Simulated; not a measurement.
# AuGd, BLYP: a self-consistent calculation at fixed positions

Program: an electronic-structure code (development build), plane waves with its own PAW datasets. The cell matches entry 1510156 of the Crystallography Open Database, at 0.987 times its volume per atom.

## Input

Lengths are in Å, energies in eV and positions fractional. Keys for the starting density, mixing and convergence are left out.

```yaml
crystal:
  lattice:
    - [3.57744444, 0.0, 0.0]
    - [0.0, 3.57744444, 0.0]
    - [0.0, 0.0, 3.57744444]
  atoms:
    - { symbol: Au, position: [0.0, 0.0, 0.0] }
    - { symbol: Gd, position: [0.5, 0.5, 0.5] }
kpoints:
  mp_grid: { grid: [5, 5, 5], shift: [0.0, 0.0, 0.0] }
magnetization:
  spin_polarized: false
scf:
  occupations: { method: fermi_dirac, width: 0.131 }
  lower_state_search: "off"
hamiltonian:
  pseudopotentials: { kind: paw }
  xc: blyp
basis:
  ecutwfc: 420
```

## Result

- Free energy: -22524.7829 eV per cell, -11262.3915 eV per atom (its zero depends on the PAW datasets)
- Energy extrapolated to zero smearing: -22524.2965 eV per cell
- Valence electrons: 37
- k-points at the start of the run: 10
- Spin: not polarised

Electrons near each atom are the smooth valence density's integral over a sphere (radii in Å: Au 1.40, Gd 1.40). The spheres may overlap, only waves up to 11 Å⁻¹ are summed, and the values aren't ionic charges.

| Atom | Electrons |
|---|---|
| Au 1 | 17.94 |
| Gd 2 | 15.92 |

Long-wave Fourier components of the smooth valence density, as its integral over the cell times exp(-iG·r), in electrons:

| h k l | d, Å | Re | Im |
|---|---|---|---|
| 0 0 1 | 3.577 | 1.42 | 0.00 |
| 0 1 0 | 3.577 | 1.42 | 0.00 |
| 1 0 0 | 3.577 | 1.42 | 0.00 |
| 0 1 1 | 2.530 | 18.8 | 0.00 |
| 0 1 -1 | 2.530 | 18.8 | 0.00 |
| 1 0 1 | 2.530 | 18.8 | 0.00 |
| 1 0 -1 | 2.530 | 18.8 | 0.00 |
| 1 1 0 | 2.530 | 18.8 | 0.00 |
| 1 -1 0 | 2.530 | 18.8 | 0.00 |
| 1 1 1 | 2.065 | 0.32 | 0.00 |
| 1 1 -1 | 2.065 | 0.32 | 0.00 |
| 1 -1 1 | 2.065 | 0.32 | 0.00 |
| 1 -1 -1 | 2.065 | 0.32 | 0.00 |
| 0 0 2 | 1.789 | 11.1 | 0.00 |

A later search on this cell and these settings reached a state 5.5 meV per atom lower, so the state above isn't the ground state.
